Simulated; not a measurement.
# Cu2P2Na4, PBEsol +U: a self-consistent calculation at fixed positions

Program: an electronic-structure code (development build), plane waves with its own PAW datasets. The cell is a slab in vacuum. It was generated, and needn't be a real material.

## Input

Lengths are in Å, energies in eV and positions fractional. Keys for the starting density, mixing and convergence are left out.

```yaml
crystal:
  lattice:
    - [5.64159, 0.0, 0.0]
    - [0.757293, 5.469639, 0.0]
    - [0.0, 0.0, 21.12145983]
  atoms:
    - { symbol: Cu, position: [0.491741, 0.502439, 0.40243431] }
    - { symbol: Cu, position: [0.481976, 0.499013, 0.53141103] }
    - { symbol: P, position: [0.21296, 0.75554, 0.5975657] }
    - { symbol: P, position: [0.757013, 0.235847, 0.46863059] }
    - { symbol: Na, position: [0.660812, 0.966674, 0.59702113] }
    - { symbol: Na, position: [0.303851, 0.029943, 0.46968365] }
    - { symbol: Na, position: [0.97084, 0.676908, 0.4646563] }
    - { symbol: Na, position: [0.011661, 0.312702, 0.59719456] }
kpoints:
  mp_grid: { grid: [3, 4, 1], shift: [0.0, 0.5, 0.0] }
magnetization:
  spin_polarized: false
scf:
  occupations: { method: fermi_dirac }
  lower_state_search: "off"
hamiltonian:
  pseudopotentials: { kind: paw }
  xc: pbesol
  hubbard:
    projectors: all-electron-ortho-atomic
    sites: [{ species: Cu, l: d, u_eff: 4.03 }]
efield:
  axis: 3
  dipole_correction: true
  amplitude: -0.058
basis:
  ecutwfc: 420
```

## Result

- Free energy: -20559.1040 eV per cell, -2569.8880 eV per atom (its zero depends on the PAW datasets)
- Energy extrapolated to zero smearing: -20559.0815 eV per cell
- Valence electrons: 84
- k-points at the start of the run: 6
- Spin: not polarised

Electrons near each atom are the smooth valence density's integral over a sphere (radii in Å: Cu 1.40, P 1.39, Na 1.40). The spheres may overlap, only waves up to 11 Å⁻¹ are summed, and the values aren't ionic charges.

| Atom | Electrons |
|---|---|
| Cu 1 | 18.19 |
| Cu 2 | 18.45 |
| P 3 | 4.22 |
| P 4 | 4.30 |
| Na 5 | 8.23 |
| Na 6 | 8.26 |
| Na 7 | 8.25 |
| Na 8 | 8.24 |

Eigenvalues of the Hubbard occupation matrices (for one spin):

- Cu 1 3d: 0.98 0.99 1.00 1.00 1.00
- Cu 2 3d: 0.95 0.99 0.99 0.99 1.00

Long-wave Fourier components of the smooth valence density, as its integral over the cell times exp(-iG·r), in electrons:

| h k l | d, Å | Re | Im |
|---|---|---|---|
| 0 0 1 | 21.122 | -74.8 | 1.29 |
| 0 0 2 | 10.561 | 51.2 | -1.69 |
| 0 0 3 | 7.040 | -22.0 | 0.99 |
| 1 0 0 | 5.588 | -24.8 | -2.80 |
| 0 1 0 | 5.470 | -25.3 | 0.24 |
| 1 0 1 | 5.402 | 20.6 | 10.9 |
| 1 0 -1 | 5.402 | 23.8 | -5.01 |
| 0 1 1 | 5.295 | 24.2 | 8.08 |
| 0 1 -1 | 5.295 | 21.1 | -8.87 |
| 0 0 4 | 5.280 | -2.60 | 0.24 |
| 1 0 2 | 4.939 | -12.4 | -14.7 |
| 1 0 -2 | 4.939 | -18.2 | 7.94 |
| 0 1 2 | 4.857 | -18.6 | -11.4 |
| 0 1 -2 | 4.857 | -12.6 | 13.3 |

This state isn't known to be the ground state.
